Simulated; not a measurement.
# PrLu2Se6, a composed functional: a self-consistent calculation at fixed positions

Program: an electronic-structure code (development build), plane waves with its own PAW datasets. The cell is a crystal's, with a point defect. It was generated, and needn't be a real material.

## Input

Lengths are in Å, energies in eV and positions fractional. Keys for the starting density, mixing and convergence are left out.

```yaml
crystal:
  lattice:
    - [4.045365, -0.016576, 0.02833]
    - [2.049575, -6.351096, 0.021127]
    - [-0.069779, 0.010569, -10.3125]
  atoms:
    - { symbol: Pr, position: [0.702665, 0.492784, 0.756081] }
    - { symbol: Lu, position: [0.025105, 0.958918, 0.987402] }
    - { symbol: Lu, position: [0.021989, 0.971102, 0.508185] }
    - { symbol: Se, position: [0.38105, 0.289594, 0.933992] }
    - { symbol: Se, position: [0.647339, 0.702876, 0.423041] }
    - { symbol: Se, position: [0.643035, 0.704846, 0.065337] }
    - { symbol: Se, position: [0.352564, 0.234021, 0.557948] }
    - { symbol: Se, position: [0.139041, 0.850243, 0.745341] }
    - { symbol: Se, position: [0.933614, 0.152987, 0.236801] }
kpoints:
  mp_grid: { grid: [5, 3, 2], shift: [0.5, 0.0, 0.0] }
magnetization:
  spin_polarized: false
scf:
  occupations: { method: fermi_dirac }
  lower_state_search: standard
hamiltonian:
  pseudopotentials: { kind: paw }
  xc: { exchange: r2scan, correlation: pbe }
basis:
  ecutwfc: 500
```

## Result

- Free energy: -69307.3129 eV per cell, -7700.8125 eV per atom (its zero depends on the PAW datasets)
- Energy extrapolated to zero smearing: -69307.0959 eV per cell
- Valence electrons: 159
- k-points at the start of the run: 16
- Spin: not polarised

Electrons near each atom are the smooth valence density's integral over a sphere (radii in Å: Pr 1.40, Lu 1.40, Se 1.40). The spheres may overlap, only waves up to 11 Å⁻¹ are summed, and the values aren't ionic charges.

| Atom | Electrons |
|---|---|
| Pr 1 | 10.25 |
| Lu 2 | 22.85 |
| Lu 3 | 22.92 |
| Se 4 | 15.03 |
| Se 5 | 14.90 |
| Se 6 | 14.99 |
| Se 7 | 15.10 |
| Se 8 | 15.30 |
| Se 9 | 14.72 |

Long-wave Fourier components of the smooth valence density, as its integral over the cell times exp(-iG·r), in electrons:

| h k l | d, Å | Re | Im |
|---|---|---|---|
| 0 0 1 | 10.312 | 1.41 | 13.3 |
| 0 1 0 | 6.343 | 39.9 | 8.54 |
| 0 1 -1 | 5.407 | -3.94 | 5.14 |
| 0 1 1 | 5.398 | -5.72 | -2.33 |
| 0 0 2 | 5.156 | 42.7 | 1.06 |
| 0 1 -2 | 4.005 | 27.2 | 11.2 |
| 0 1 2 | 3.997 | 23.4 | 1.41 |
| 1 1 0 | 3.863 | 32.9 | -12.5 |
| 1 0 0 | 3.845 | 23.4 | -2.16 |
| 1 1 -1 | 3.634 | 20.6 | -2.92 |
| 1 0 -1 | 3.617 | -24.4 | 5.02 |
| 1 1 1 | 3.601 | -11.0 | 10.4 |
| 1 0 1 | 3.588 | 21.7 | -0.45 |
| 0 0 3 | 3.437 | -2.15 | -0.91 |

This state isn't known to be the ground state.
